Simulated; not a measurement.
# LaBe, a composed functional: a self-consistent calculation at fixed positions

Program: an electronic-structure code (development build), plane waves with its own PAW datasets. The cell is a known structure type with other elements put in, then strained and with its atoms displaced. It was generated, and needn't be a real material.

## Input

Lengths are in Å, energies in eV and positions fractional. Keys for the starting density, mixing and convergence are left out.

```yaml
crystal:
  lattice:
    - [3.376828, 0.021669, 0.012969]
    - [0.021669, 3.356475, -0.034985]
    - [0.012969, -0.034985, 3.397313]
  atoms:
    - { symbol: La, position: [0.483602, 0.523498, 0.492176] }
    - { symbol: Be, position: [0.991199, 0.07037, 0.980291] }
kpoints:
  mp_grid: { grid: [3, 3, 3], shift: [0, 0, 0] }
magnetization:
  spin_polarized: false
scf:
  occupations: { method: fermi_dirac, width: 0.0129 }
hamiltonian:
  pseudopotentials: { kind: paw }
  xc: { preset: r2scan0, exx: 0.132 }
basis:
  ecutwfc: 500
```

## Result

The hybrid ran on the mesh above. Its free energy and density were then corrected to a 5×5×5 mesh, by adding the change that an r2SCAN run showed between the two meshes.

- Free energy: -6357.1663 eV per cell, -3178.5832 eV per atom (its zero depends on the PAW datasets)
- Valence electrons: 13
- k-points at the start of the run: 14
- Spin: not polarised

Electrons near each atom are the smooth valence density's integral over a sphere (radii in Å: La 1.40, Be 1.31). The spheres may overlap, only waves up to 11 Å⁻¹ are summed, and the values aren't ionic charges.

| Atom | Electrons |
|---|---|
| La 1 | 8.43 |
| Be 2 | 1.79 |

Long-wave Fourier components of the smooth valence density, as its integral over the cell times exp(-iG·r), in electrons:

| h k l | d, Å | Re | Im |
|---|---|---|---|
| 0 0 1 | 3.397 | -4.06 | -0.14 |
| 1 0 0 | 3.377 | -4.00 | -0.46 |
| 0 1 0 | 3.356 | -4.02 | 0.35 |
| 0 1 -1 | 2.412 | 2.56 | -0.61 |
| 1 0 1 | 2.404 | 2.65 | 0.41 |
| 1 1 0 | 2.396 | 2.59 | -0.20 |
| 1 0 -1 | 2.385 | 2.62 | 0.11 |
| 1 -1 0 | 2.365 | 2.41 | 0.67 |
| 0 1 1 | 2.363 | 2.46 | -0.29 |
| 1 1 -1 | 1.966 | -1.40 | 0.13 |
| 1 -1 1 | 1.959 | -1.32 | -0.41 |
| 1 1 1 | 1.949 | -1.36 | 0.00 |
| 1 -1 -1 | 1.923 | -1.25 | -0.26 |
| 0 0 2 | 1.698 | 0.50 | 0.04 |

This state isn't known to be the ground state.
